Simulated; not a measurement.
# F6NaMnK2, PBE: a self-consistent calculation at fixed positions

Program: an electronic-structure code (development build), plane waves with its own PAW datasets. The cell is a known structure type with other elements put in, at an estimated volume. It was generated, and needn't be a real material.

## Input

Lengths are in Å, energies in eV and positions fractional. Keys for the starting density, mixing and convergence are left out.

```yaml
crystal:
  lattice:
    - [0.0, 4.241978, 4.241978]
    - [4.241978, 0.0, 4.241978]
    - [4.241978, 4.241978, 0.0]
  atoms:
    - { symbol: F, position: [0.785, 0.215, 0.215] }
    - { symbol: F, position: [0.215, 0.785, 0.215] }
    - { symbol: F, position: [0.215, 0.785, 0.785] }
    - { symbol: F, position: [0.785, 0.215, 0.785] }
    - { symbol: F, position: [0.215, 0.215, 0.785] }
    - { symbol: F, position: [0.785, 0.785, 0.215] }
    - { symbol: Na, position: [0.5, 0.5, 0.5] }
    - { symbol: Mn, position: [0.0, 0.0, 0.0] }
    - { symbol: K, position: [0.25, 0.25, 0.25] }
    - { symbol: K, position: [0.75, 0.75, 0.75] }
kpoints:
  mp_grid: { grid: [4, 4, 4], shift: [0.0, 0.0, 0.0] }
magnetization:
  spin_polarized: false
scf:
  occupations: { method: fermi_dirac, width: 0.0329 }
  lower_state_search: "off"
hamiltonian:
  pseudopotentials: { kind: paw }
  xc: pbe
basis:
  ecutwfc: 420
```

## Result

- Free energy: -13319.3690 eV per cell, -1331.9369 eV per atom (its zero depends on the PAW datasets)
- Energy extrapolated to zero smearing: -13319.3151 eV per cell
- Valence electrons: 84
- k-points at the start of the run: 8
- Spin: not polarised

Electrons near each atom are the smooth valence density's integral over a sphere (radii in Å: F 0.96, Na 1.40, Mn 1.40, K 1.40). The spheres may overlap, only waves up to 11 Å⁻¹ are summed, and the values aren't ionic charges.

| Atom | Electrons |
|---|---|
| F 1 | 6.74 |
| F 2 | 6.74 |
| F 3 | 6.74 |
| F 4 | 6.74 |
| F 5 | 6.74 |
| F 6 | 6.74 |
| Na 7 | 8.25 |
| Mn 8 | 16.59 |
| K 9 | 7.80 |
| K 10 | 7.80 |

Long-wave Fourier components of the smooth valence density, as the integral over the cell of the density times exp(-iG·r), in electrons:

| h k l | d, Å | Re | Im |
|---|---|---|---|
| 0 0 1 | 4.898 | 13.4 | 0.00 |
| 0 1 0 | 4.898 | 13.4 | 0.00 |
| 1 0 0 | 4.898 | 13.4 | 0.00 |
| 1 1 1 | 4.898 | 13.4 | 0.00 |
| 0 1 1 | 4.242 | 20.4 | 0.00 |
| 1 0 1 | 4.242 | 20.4 | 0.00 |
| 1 1 0 | 4.242 | 20.4 | 0.00 |
| 0 1 -1 | 2.999 | 18.0 | 0.00 |
| 1 0 -1 | 2.999 | 18.0 | 0.00 |
| 1 1 2 | 2.999 | 18.0 | 0.00 |
| 1 2 1 | 2.999 | 18.0 | 0.00 |
| 1 -1 0 | 2.999 | 18.0 | 0.00 |
| 2 1 1 | 2.999 | 18.0 | 0.00 |
| 0 1 2 | 2.558 | 1.28 | 0.00 |

This state isn't known to be the ground state. Spin polarisation was switched off, and a magnetic state may lie much lower.
